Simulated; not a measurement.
# Cu2O4Cr2, r2SCAN +U: a self-consistent calculation at fixed positions

Program: an electronic-structure code (development build), plane waves with its own PAW datasets. The cell matches entry 8104066 of the Crystallography Open Database, at 1.023 times its volume per atom.

## Input

Lengths are in Å, energies in eV and positions fractional. Keys for the starting density, mixing and convergence are left out.

```yaml
crystal:
  lattice:
    - [1.49786905, 0.86479848, 5.74282206]
    - [-1.49786905, 0.86479848, 5.74282206]
    - [0.0, -3.45917376, 11.48564413]
  atoms:
    - { symbol: Cu, position: [0.0, 0.0, 0.0] }
    - { symbol: Cu, position: [0.0, 0.0, 0.5] }
    - { symbol: O, position: [0.10792, 0.10792, 0.05396] }
    - { symbol: O, position: [0.10792, 0.10792, 0.55396] }
    - { symbol: O, position: [0.89208, 0.89208, 0.44604] }
    - { symbol: O, position: [0.89208, 0.89208, 0.94604] }
    - { symbol: Cr, position: [0.5, 0.5, 0.25] }
    - { symbol: Cr, position: [0.5, 0.5, 0.75] }
kpoints:
  mp_grid: { grid: [7, 7, 4], shift: [0.0, 0.0, 0.5] }
magnetization:
  spin_polarized: true
scf:
  occupations: { method: methfessel_paxton, width: 0.0971 }
hamiltonian:
  pseudopotentials: { kind: paw }
  xc: r2scan
  hubbard:
    projectors: all-electron-ortho-atomic
    sites: [{ species: Cr, l: d, u_eff: 3.3 }]
basis:
  ecutwfc: 500
```

## Result

- Free energy: -22302.3776 eV per cell, -2787.7972 eV per atom (its zero depends on the PAW datasets)
- Energy extrapolated to zero smearing: -22302.3776 eV per cell
- Valence electrons: 90
- k-points at the start of the run: 56
- Spin: collinear
- Total spin moment of the cell: about 6.0 μB

Electrons near each atom are the smooth valence density's integral over a sphere (radii in Å: Cu 1.40, O 0.95, Cr 1.40). The spheres may overlap, only waves up to 11 Å⁻¹ are summed, and the values aren't ionic charges. The spin moments are the program's own, from other spheres that don't overlap.

| Atom | Electrons | Spin moment, μB |
|---|---|---|
| Cu 1 | 18.88 | -0.01 |
| Cu 2 | 18.88 | -0.01 |
| O 3 | 5.81 | -0.03 |
| O 4 | 5.81 | -0.03 |
| O 5 | 5.81 | -0.03 |
| O 6 | 5.81 | -0.03 |
| Cr 7 | 13.92 | 2.53 |
| Cr 8 | 13.92 | 2.53 |

Long-wave Fourier components of the smooth valence density, as its integral over the cell times exp(-iG·r), in electrons:

| h k l | d, Å | Re | Im |
|---|---|---|---|
| 1 1 2 | 5.743 | 0.60 | 0.00 |
| 2 2 4 | 2.871 | 36.1 | 0.00 |
| 0 1 0 | 2.566 | 22.8 | 0.00 |
| 1 0 0 | 2.566 | 22.8 | 0.00 |
| 0 0 2 | 2.566 | 22.8 | 0.00 |
| 1 1 0 | 2.484 | 45.9 | 0.00 |
| 0 1 2 | 2.484 | 45.9 | 0.00 |
| 1 0 2 | 2.484 | 45.9 | 0.00 |
| 1 2 2 | 2.222 | 26.8 | 0.00 |
| 2 1 2 | 2.222 | 26.8 | 0.00 |
| 1 1 4 | 2.222 | 26.8 | 0.00 |
| 2 2 2 | 2.073 | -2.62 | 0.00 |
| 1 2 4 | 2.073 | -2.62 | 0.00 |
| 2 1 4 | 2.073 | -2.62 | 0.00 |

This state isn't known to be the ground state.
